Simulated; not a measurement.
# LaPd2Si2, r2SCAN with spin-orbit coupling: a self-consistent calculation at fixed positions

Program: an electronic-structure code (development build), plane waves with its own PAW datasets. The cell matches entry 1538949 of the Crystallography Open Database, at 1.006 times its volume per atom.

## Input

Lengths are in Å, energies in eV and positions fractional. Keys for the starting density, mixing and convergence are left out.

```yaml
crystal:
  lattice:
    - [0.0, 4.294008, 0.0]
    - [4.294008, 0.0, 0.0]
    - [2.147004, 2.147004, -4.951233]
  atoms:
    - { symbol: La, position: [0.0, 0.0, 0.0] }
    - { symbol: Pd, position: [0.75, 0.25, 0.5], spin: 1, spin_axis: [0.36966, 0.36966, -0.85247] }
    - { symbol: Pd, position: [0.25, 0.75, 0.5], spin: 1, spin_axis: [0.36966, 0.36966, -0.85247] }
    - { symbol: Si, position: [0.375, 0.375, 0.25] }
    - { symbol: Si, position: [0.625, 0.625, 0.75] }
kpoints:
  mp_grid: { grid: [5, 5, 4], shift: [0.5, 0.5, 0.0] }
magnetization:
  noncollinear: true
  spin_orbit: true
scf:
  occupations: { method: fermi_dirac }
hamiltonian:
  pseudopotentials: { kind: paw_fr }
  xc: r2scan
basis:
  ecutwfc: 500
```

## Result

- Free energy: -21490.1836 eV per cell, -4298.0367 eV per atom (its zero depends on the PAW datasets)
- Energy extrapolated to zero smearing: -21490.1367 eV per cell
- Valence electrons: 55
- k-points at the start of the run: 33
- Spin: spinor wavefunctions, with every site's spin moment under 0.01 μB

Electrons near each atom are the smooth valence density's integral over a sphere (radii in Å: La 1.40, Pd 1.40, Si 1.40). The spheres may overlap, only waves up to 11 Å⁻¹ are summed, and the values aren't ionic charges.

| Atom | Electrons |
|---|---|
| La 1 | 8.19 |
| Pd 2 | 17.55 |
| Pd 3 | 17.55 |
| Si 4 | 3.59 |
| Si 5 | 3.59 |

Long-wave Fourier components of the smooth valence density, as its integral over the cell times exp(-iG·r), in electrons:

| h k l | d, Å | Re | Im |
|---|---|---|---|
| 0 0 1 | 4.951 | -23.1 | 0.00 |
| 0 1 0 | 3.940 | 3.09 | 0.00 |
| 0 1 1 | 3.940 | 3.09 | 0.00 |
| 1 0 0 | 3.940 | 3.09 | 0.00 |
| 1 0 1 | 3.940 | 3.09 | 0.00 |
| 1 1 1 | 3.036 | -17.4 | 0.00 |
| 1 -1 0 | 3.036 | -17.4 | 0.00 |
| 0 1 2 | 2.617 | 3.94 | 0.00 |
| 0 1 -1 | 2.617 | 3.93 | 0.00 |
| 1 0 2 | 2.617 | 3.94 | 0.00 |
| 1 0 -1 | 2.617 | 3.93 | 0.00 |
| 1 1 0 | 2.588 | 23.4 | 0.00 |
| 1 1 2 | 2.588 | 23.4 | 0.00 |
| 1 -1 1 | 2.588 | 23.4 | 0.00 |

This state isn't known to be the ground state.
